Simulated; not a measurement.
# Bi2Zn2S8Li4, RPBE: a self-consistent calculation at fixed positions

Program: an electronic-structure code (development build), plane waves with its own PAW datasets. The cell is a known structure type with other elements put in, then strained and with its atoms displaced. It was generated, and needn't be a real material.

## Input

Lengths are in Å, energies in eV and positions fractional. Keys for the starting density, mixing and convergence are left out.

```yaml
crystal:
  lattice:
    - [6.503637, -0.025642, -0.02455]
    - [-0.026929, 6.785455, -0.012069]
    - [-0.131072, -0.014088, 8.217707]
  atoms:
    - { symbol: Bi, position: [0.799383, 0.344575, 0.029872] }
    - { symbol: Bi, position: [0.332186, 0.671652, 0.547408] }
    - { symbol: Zn, position: [0.341297, 0.180749, 0.761518] }
    - { symbol: Zn, position: [0.817723, 0.840459, 0.254063] }
    - { symbol: S, position: [0.151726, 0.32853, 0.029912] }
    - { symbol: S, position: [0.687443, 0.673435, 0.504006] }
    - { symbol: S, position: [0.67846, 0.157942, 0.772491] }
    - { symbol: S, position: [0.179379, 0.812554, 0.286679] }
    - { symbol: S, position: [0.699399, 0.658124, 0.025199] }
    - { symbol: S, position: [0.212081, 0.357622, 0.525578] }
    - { symbol: S, position: [0.699601, 0.161945, 0.254006] }
    - { symbol: S, position: [0.189682, 0.825419, 0.745889] }
    - { symbol: Li, position: [0.311375, 0.167171, 0.277473] }
    - { symbol: Li, position: [0.784914, 0.818168, 0.783947] }
    - { symbol: Li, position: [0.298494, 0.677805, 0.002521] }
    - { symbol: Li, position: [0.818349, 0.32965, 0.50965] }
kpoints:
  mp_grid: { grid: [3, 3, 3], shift: [0.0, 0.5, 0.5] }
magnetization:
  spin_polarized: false
scf:
  occupations: { method: fermi_dirac, width: 0.0263 }
  lower_state_search: "off"
hamiltonian:
  pseudopotentials: { kind: paw }
  xc: rpbe
basis:
  ecutwfc: 420
```

## Result

- Free energy: -39545.4683 eV per cell, -2471.5918 eV per atom (its zero depends on the PAW datasets)
- Energy extrapolated to zero smearing: -39545.4562 eV per cell
- Valence electrons: 114
- k-points at the start of the run: 14
- Spin: not polarised

Electrons near each atom are the smooth valence density's integral over a sphere (radii in Å: Bi 1.40, Zn 1.40, S 1.32, Li 1.40). The spheres may overlap, only waves up to 11 Å⁻¹ are summed, and the values aren't ionic charges.

| Atom | Electrons |
|---|---|
| Bi 1 | 13.27 |
| Bi 2 | 13.33 |
| Zn 3 | 11.19 |
| Zn 4 | 11.29 |
| S 5 | 5.46 |
| S 6 | 5.44 |
| S 7 | 5.43 |
| S 8 | 5.36 |
| S 9 | 5.60 |
| S 10 | 5.52 |
| S 11 | 5.52 |
| S 12 | 5.61 |
| Li 13 | 2.66 |
| Li 14 | 2.78 |
| Li 15 | 2.62 |
| Li 16 | 2.63 |

Long-wave Fourier components of the smooth valence density, as its integral over the cell times exp(-iG·r), in electrons:

| h k l | d, Å | Re | Im |
|---|---|---|---|
| 0 0 1 | 8.217 | 0.16 | 0.66 |
| 0 1 0 | 6.785 | -3.70 | 1.06 |
| 1 0 0 | 6.502 | -3.00 | 2.41 |
| 0 1 -1 | 5.241 | -10.4 | -16.3 |
| 0 1 1 | 5.223 | 8.94 | -18.5 |
| 1 0 -1 | 5.149 | -11.3 | 29.9 |
| 1 0 1 | 5.051 | 27.4 | 6.53 |
| 1 -1 0 | 4.713 | -2.75 | 0.21 |
| 1 1 0 | 4.676 | 1.86 | 2.01 |
| 1 -1 -1 | 4.110 | -9.08 | -4.92 |
| 0 0 2 | 4.109 | -1.05 | -7.57 |
| 1 1 -1 | 4.093 | -7.65 | -5.13 |
| 1 -1 1 | 4.068 | 0.79 | -13.1 |
| 1 1 1 | 4.035 | -0.99 | -9.12 |

This state isn't known to be the ground state.
